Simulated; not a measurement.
# H6Cs2Be2Al, r2SCAN: a self-consistent calculation at fixed positions

Program: an electronic-structure code (development build), plane waves with its own PAW datasets. The cell is a crystal's, with a point defect. It was generated, and needn't be a real material.

## Input

Lengths are in Å, energies in eV and positions fractional. Keys for the starting density, mixing and convergence are left out.

```yaml
crystal:
  lattice:
    - [5.332515, 0.007644, 0.100298]
    - [0.008902, 6.334214, 0.087565]
    - [-2.385399, 0.106454, 7.700529]
  atoms:
    - { symbol: H, position: [0.901083, 0.244878, 0.63254] }
    - { symbol: H, position: [0.10331, 0.73559, 0.366893] }
    - { symbol: Cs, position: [0.184853, 0.752217, 0.770508] }
    - { symbol: Cs, position: [0.824664, 0.243167, 0.233594] }
    - { symbol: H, position: [0.69906, 0.463829, 0.832557] }
    - { symbol: H, position: [0.303031, 0.945661, 0.172556] }
    - { symbol: H, position: [0.297777, 0.543088, 0.168454] }
    - { symbol: H, position: [0.696844, 0.058725, 0.827196] }
    - { symbol: Be, position: [0.759689, 0.249423, 0.762166] }
    - { symbol: Be, position: [0.227008, 0.753879, 0.231618] }
    - { symbol: Al, position: [0.569637, 0.758093, 0.420259] }
kpoints:
  mp_grid: { grid: [4, 3, 3], shift: [0.0, 0.0, 0.5] }
magnetization:
  spin_polarized: false
scf:
  occupations: { method: cold, width: 0.2623 }
  lower_state_search: "off"
hamiltonian:
  pseudopotentials: { kind: paw }
  xc: r2scan
basis:
  ecutwfc: 500
```

## Result

- Free energy: -12192.8913 eV per cell, -1108.4447 eV per atom (its zero depends on the PAW datasets)
- Energy extrapolated to zero smearing: -12192.8759 eV per cell
- Valence electrons: 31
- k-points at the start of the run: 19
- Spin: not polarised

Electrons near each atom are the smooth valence density's integral over a sphere (radii in Å: H 0.66, Cs 1.40, Be 1.31, Al 1.40). The spheres may overlap, only waves up to 11 Å⁻¹ are summed, and the values aren't ionic charges.

| Atom | Electrons |
|---|---|
| H 1 | 0.68 |
| H 2 | 0.66 |
| Cs 3 | 6.68 |
| Cs 4 | 6.67 |
| H 5 | 0.65 |
| H 6 | 0.68 |
| H 7 | 0.63 |
| H 8 | 0.70 |
| Be 9 | 2.05 |
| Be 10 | 2.47 |
| Al 11 | 1.81 |

Long-wave Fourier components of the smooth valence density, as its integral over the cell times exp(-iG·r), in electrons:

| h k l | d, Å | Re | Im |
|---|---|---|---|
| 0 0 1 | 7.742 | 0.62 | -1.08 |
| 0 1 0 | 6.332 | 0.39 | 2.21 |
| 1 0 0 | 5.123 | 4.22 | 0.65 |
| 0 1 1 | 4.970 | -5.76 | -1.33 |
| 1 0 -1 | 4.953 | -3.90 | -1.03 |
| 0 1 -1 | 4.836 | 5.42 | -1.03 |
| 1 1 0 | 4.004 | 12.1 | -1.00 |
| 1 -1 0 | 3.962 | -11.9 | 1.41 |
| 1 -1 -1 | 3.916 | -4.85 | -0.83 |
| 1 1 -1 | 3.887 | 4.42 | 0.61 |
| 0 0 2 | 3.871 | -12.2 | 1.06 |
| 1 0 1 | 3.812 | 2.00 | -0.37 |
| 1 0 -2 | 3.608 | -2.86 | 1.20 |
| 0 1 2 | 3.345 | -3.10 | 0.24 |

This state isn't known to be the ground state.
